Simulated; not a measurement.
# MnO2H2, a composed functional: a self-consistent calculation at fixed positions

Program: an electronic-structure code (development build), plane waves with its own PAW datasets. The cell matches entry 1548809 of the Crystallography Open Database, at 1.004 times its volume per atom.

## Input

Lengths are in Å, energies in eV and positions fractional. Keys for the starting density, mixing and convergence are left out.

```yaml
crystal:
  lattice:
    - [3.25485503, 0.0, 0.0]
    - [-1.62742751, 2.81878457, 0.0]
    - [0.0, 0.0, 4.48669247]
  atoms:
    - { symbol: Mn, position: [0.0, 0.0, 0.0], spin: 4.5 }
    - { symbol: O, position: [0.3333, 0.6667, 0.226] }
    - { symbol: O, position: [0.6667, 0.3333, 0.774] }
    - { symbol: H, position: [0.3333, 0.6667, 0.446] }
    - { symbol: H, position: [0.6667, 0.3333, 0.554] }
kpoints:
  mp_grid: { grid: [4, 4, 2], shift: [0, 0, 0] }
magnetization:
  spin_polarized: true
scf:
  occupations: { method: fermi_dirac }
hamiltonian:
  pseudopotentials: { kind: paw }
  xc: { preset: r2scan0, exx: 0.348 }
basis:
  ecutwfc: 500
```

## Result

The hybrid ran on the mesh above. Its free energy and density were then corrected to a 6×6×4 mesh, by adding the change that an r2SCAN run showed between the two meshes.

- Free energy: -5072.7449 eV per cell, -1014.5490 eV per atom (its zero depends on the PAW datasets)
- Valence electrons: 29
- k-points at the start of the run: 14
- Spin: collinear
- Total spin moment of the cell: about 5.0 μB

Electrons near each atom are the smooth valence density's integral over a sphere (radii in Å: Mn 1.40, O 0.95, H 0.66). The spheres may overlap, only waves up to 11 Å⁻¹ are summed, and the values aren't ionic charges. The spin moments are the program's own, from other spheres that don't overlap.

| Atom | Electrons | Spin moment, μB |
|---|---|---|
| Mn 1 | 14.29 | 4.29 |
| O 2 | 5.93 | 0.04 |
| O 3 | 5.93 | 0.04 |
| H 4 | 1.01 | 0.00 |
| H 5 | 1.01 | 0.00 |

Long-wave Fourier components of the smooth valence density, as its integral over the cell times exp(-iG·r), in electrons:

| h k l | d, Å | Re | Im |
|---|---|---|---|
| 0 0 1 | 4.487 | 12.7 | 0.00 |
| 1 -1 0 | 2.819 | 5.14 | 0.00 |
| 0 1 0 | 2.819 | 5.15 | 0.00 |
| 1 0 0 | 2.819 | 5.15 | 0.00 |
| 1 -1 1 | 2.387 | 15.5 | 0.00 |
| 1 -1 -1 | 2.387 | 2.00 | 0.00 |
| 0 1 1 | 2.387 | 15.5 | 0.00 |
| 0 1 -1 | 2.387 | 2.00 | 0.00 |
| 1 0 1 | 2.387 | 2.00 | 0.00 |
| 1 0 -1 | 2.387 | 15.5 | 0.00 |
| 0 0 2 | 2.243 | 2.16 | 0.00 |
| 1 -1 2 | 1.755 | 9.82 | 0.00 |
| 1 -1 -2 | 1.755 | 7.91 | 0.00 |
| 0 1 2 | 1.755 | 9.82 | 0.00 |

This state isn't known to be the ground state.
